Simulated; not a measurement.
# Gd2S2O2, r2SCAN: a self-consistent calculation at fixed positions

Program: an electronic-structure code (development build), plane waves with its own PAW datasets. The cell is a known structure type with other elements put in, then strained and with its atoms displaced. It was generated, and needn't be a real material.

## Input

Lengths are in Å, energies in eV and positions fractional. Keys for the starting density, mixing and convergence are left out.

```yaml
crystal:
  lattice:
    - [3.748215, 0.01706, -0.080933]
    - [0.01706, 3.902974, 0.00812]
    - [-0.14132, 0.014178, 6.67662]
  atoms:
    - { symbol: Gd, position: [0.243674, 0.275289, 0.208075] }
    - { symbol: Gd, position: [0.704742, 0.780697, 0.82577] }
    - { symbol: S, position: [0.284697, 0.252277, 0.642166] }
    - { symbol: S, position: [0.722516, 0.72094, 0.357095] }
    - { symbol: O, position: [0.763576, 0.234947, 0.002778] }
    - { symbol: O, position: [0.247408, 0.748723, 0.006217] }
kpoints:
  mp_grid: { grid: [5, 5, 3], shift: [0.5, 0.0, 0.0] }
magnetization:
  spin_polarized: false
scf:
  occupations: { method: fermi_dirac }
hamiltonian:
  pseudopotentials: { kind: paw }
  xc: r2scan
basis:
  ecutwfc: 500
```

## Result

- Free energy: -21633.2970 eV per cell, -3605.5495 eV per atom (its zero depends on the PAW datasets)
- Energy extrapolated to zero smearing: -21633.1570 eV per cell
- Valence electrons: 60
- k-points at the start of the run: 38
- Spin: not polarised

Electrons near each atom are the smooth valence density's integral over a sphere (radii in Å: Gd 1.40, S 1.32, O 0.95). The spheres may overlap, only waves up to 11 Å⁻¹ are summed, and the values aren't ionic charges.

| Atom | Electrons |
|---|---|
| Gd 1 | 15.85 |
| Gd 2 | 15.95 |
| S 3 | 5.25 |
| S 4 | 5.27 |
| O 5 | 5.71 |
| O 6 | 5.72 |

Long-wave Fourier components of the smooth valence density, as its integral over the cell times exp(-iG·r), in electrons:

| h k l | d, Å | Re | Im |
|---|---|---|---|
| 0 0 1 | 6.672 | 16.3 | -1.54 |
| 0 1 0 | 3.903 | 0.14 | -0.12 |
| 1 0 0 | 3.745 | -3.88 | -0.49 |
| 0 1 1 | 3.375 | -14.6 | 6.42 |
| 0 1 -1 | 3.362 | 17.2 | -1.86 |
| 0 0 2 | 3.336 | -8.15 | 3.02 |
| 1 0 -1 | 3.327 | 15.9 | 5.41 |
| 1 0 1 | 3.208 | -15.8 | -1.34 |
| 1 1 0 | 2.715 | -14.6 | 0.14 |
| 1 -1 0 | 2.690 | 13.5 | 6.48 |
| 1 0 -2 | 2.546 | 17.0 | 4.84 |
| 0 1 2 | 2.542 | -14.3 | 4.28 |
| 1 1 -1 | 2.539 | 2.95 | -0.21 |
| 0 1 -2 | 2.530 | 15.6 | 0.79 |

This state isn't known to be the ground state.
